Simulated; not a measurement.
# ReZnSr2O6, r2SCAN +U: a self-consistent calculation at fixed positions

Program: an electronic-structure code (development build), plane waves with its own PAW datasets. The cell is a known structure type with other elements put in, at an estimated volume. It was generated, and needn't be a real material.

## Input

Lengths are in Å, energies in eV and positions fractional. Keys for the starting density, mixing and convergence are left out.

```yaml
crystal:
  lattice:
    - [0.0, 4.02124607, 4.02124607]
    - [4.02124607, 0.0, 4.02124607]
    - [4.02124607, 4.02124607, 0.0]
  atoms:
    - { symbol: Re, position: [0.0, 0.0, 0.0], spin: 1.0 }
    - { symbol: Zn, position: [0.5, 0.5, 0.5] }
    - { symbol: Sr, position: [0.25, 0.25, 0.25] }
    - { symbol: Sr, position: [0.75, 0.75, 0.75] }
    - { symbol: O, position: [0.763599884, 0.236400116, 0.236400116] }
    - { symbol: O, position: [0.236400116, 0.763599884, 0.763599884] }
    - { symbol: O, position: [0.236400116, 0.763599884, 0.236400116] }
    - { symbol: O, position: [0.763599884, 0.236400116, 0.763599884] }
    - { symbol: O, position: [0.236400116, 0.236400116, 0.763599884] }
    - { symbol: O, position: [0.763599884, 0.763599884, 0.236400116] }
kpoints:
  mp_grid: { grid: [4, 4, 4], shift: [0.0, 0.0, 0.0] }
magnetization:
  spin_polarized: true
scf:
  occupations: { method: fermi_dirac }
hamiltonian:
  pseudopotentials: { kind: paw }
  xc: r2scan
  hubbard:
    projectors: all-electron-ortho-atomic
    sites: [{ species: Re, l: d, u_eff: 3.04 }]
basis:
  ecutwfc: 500
```

## Result

- Free energy: -24732.9786 eV per cell, -2473.2979 eV per atom (its zero depends on the PAW datasets)
- Energy extrapolated to zero smearing: -24732.9741 eV per cell
- Valence electrons: 83
- k-points at the start of the run: 36 (the crystal's symmetry wasn't imposed)
- Spin: collinear
- Total spin moment of the cell: about 1.0 μB

Electrons near each atom are the smooth valence density's integral over a sphere (radii in Å: Re 1.40, Zn 1.40, Sr 1.40, O 0.95). The spheres may overlap, only waves up to 11 Å⁻¹ are summed, and the values aren't ionic charges. The spin moments are the program's own, from other spheres that don't overlap.

| Atom | Electrons | Spin moment, μB |
|---|---|---|
| Re 1 | 14.79 | 0.47 |
| Zn 2 | 11.40 | 0.00 |
| Sr 3 | 7.95 | 0.01 |
| Sr 4 | 7.95 | 0.01 |
| O 5 | 5.78 | 0.02 |
| O 6 | 5.78 | 0.02 |
| O 7 | 5.78 | 0.02 |
| O 8 | 5.78 | 0.02 |
| O 9 | 5.78 | 0.02 |
| O 10 | 5.78 | 0.02 |

Eigenvalues of the Hubbard occupation matrices (spin up; spin down):

- Re 1 5d: 0.42 0.42 0.45 0.45 0.96; 0.33 0.38 0.38 0.42 0.42

Long-wave Fourier components of the smooth valence density, as its integral over the cell times exp(-iG·r), in electrons:

| h k l | d, Å | Re | Im |
|---|---|---|---|
| 0 0 1 | 4.643 | 3.82 | 0.00 |
| 0 1 0 | 4.643 | 3.80 | 0.00 |
| 1 0 0 | 4.643 | 3.82 | 0.00 |
| 1 1 1 | 4.643 | 3.82 | 0.00 |
| 0 1 1 | 4.021 | 18.0 | 0.00 |
| 1 0 1 | 4.021 | 18.0 | 0.00 |
| 1 1 0 | 4.021 | 18.0 | 0.00 |
| 0 1 -1 | 2.844 | 15.7 | 0.00 |
| 1 0 -1 | 2.844 | 15.9 | 0.00 |
| 1 1 2 | 2.844 | 15.9 | 0.00 |
| 1 2 1 | 2.844 | 15.7 | 0.00 |
| 1 -1 0 | 2.844 | 15.7 | 0.00 |
| 2 1 1 | 2.844 | 15.9 | 0.00 |
| 0 1 2 | 2.425 | -1.86 | 0.00 |

This state isn't known to be the ground state.
